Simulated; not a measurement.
# Zn2H2Te8, r2SCAN: a self-consistent calculation at fixed positions

Program: an electronic-structure code (development build), plane waves with its own PAW datasets. The cell is a known structure type with other elements put in, then strained and with its atoms displaced. It was generated, and needn't be a real material.

## Input

Lengths are in Å, energies in eV and positions fractional. Keys for the starting density, mixing and convergence are left out.

```yaml
crystal:
  lattice:
    - [6.428888, 0.084285, 0.005315]
    - [0.102761, 7.655556, -0.001925]
    - [-0.068905, -0.002634, 6.679401]
  atoms:
    - { symbol: Zn, position: [0.498716, 0.673815, 0.251052] }
    - { symbol: Zn, position: [0.513848, 0.310074, 0.751272] }
    - { symbol: H, position: [0.004034, 0.185793, 0.24964] }
    - { symbol: H, position: [0.995276, 0.817203, 0.753288] }
    - { symbol: Te, position: [0.258955, 0.385663, 0.400287] }
    - { symbol: Te, position: [0.743535, 0.375682, 0.092962] }
    - { symbol: Te, position: [0.744943, 0.619968, 0.594492] }
    - { symbol: Te, position: [0.249079, 0.623237, 0.907598] }
    - { symbol: Te, position: [0.226146, 0.884215, 0.417474] }
    - { symbol: Te, position: [0.780123, 0.887575, 0.06475] }
    - { symbol: Te, position: [0.791717, 0.108651, 0.560763] }
    - { symbol: Te, position: [0.218113, 0.095356, 0.925641] }
kpoints:
  mp_grid: { grid: [3, 3, 3], shift: [0.0, 0.0, 0.0] }
magnetization:
  spin_polarized: false
scf:
  occupations: { method: fermi_dirac }
  lower_state_search: "off"
hamiltonian:
  pseudopotentials: { kind: paw }
  xc: r2scan
basis:
  ecutwfc: 500
```

## Result

- Free energy: -62634.9755 eV per cell, -5219.5813 eV per atom (its zero depends on the PAW datasets)
- Energy extrapolated to zero smearing: -62634.7730 eV per cell
- Valence electrons: 154
- k-points at the start of the run: 14
- Spin: not polarised

Electrons near each atom are the smooth valence density's integral over a sphere (radii in Å: Zn 1.40, H 0.66, Te 1.40). The spheres may overlap, only waves up to 11 Å⁻¹ are summed, and the values aren't ionic charges.

| Atom | Electrons |
|---|---|
| Zn 1 | 11.22 |
| Zn 2 | 11.13 |
| H 3 | 0.46 |
| H 4 | 0.46 |
| Te 5 | 13.88 |
| Te 6 | 13.89 |
| Te 7 | 13.89 |
| Te 8 | 13.88 |
| Te 9 | 13.92 |
| Te 10 | 13.87 |
| Te 11 | 13.90 |
| Te 12 | 13.86 |

Long-wave Fourier components of the smooth valence density, as its integral over the cell times exp(-iG·r), in electrons:

| h k l | d, Å | Re | Im |
|---|---|---|---|
| 0 1 0 | 7.654 | -5.59 | 1.57 |
| 0 0 1 | 6.679 | 0.66 | -1.39 |
| 1 0 0 | 6.427 | -10.6 | 0.57 |
| 0 1 -1 | 5.034 | -10.1 | -0.57 |
| 0 1 1 | 5.031 | 12.4 | 1.93 |
| 1 1 0 | 4.987 | 20.8 | -0.29 |
| 1 -1 0 | 4.859 | 15.4 | -0.88 |
| 1 0 -1 | 4.653 | 2.12 | -1.40 |
| 1 0 1 | 4.609 | -1.52 | 0.62 |
| 1 1 -1 | 4.011 | 14.7 | 1.39 |
| 1 1 1 | 3.982 | -14.2 | -1.04 |
| 1 -1 -1 | 3.942 | -17.9 | -1.82 |
| 1 -1 1 | 3.917 | 15.7 | -2.60 |
| 0 2 0 | 3.827 | -1.35 | -0.51 |

This state isn't known to be the ground state.
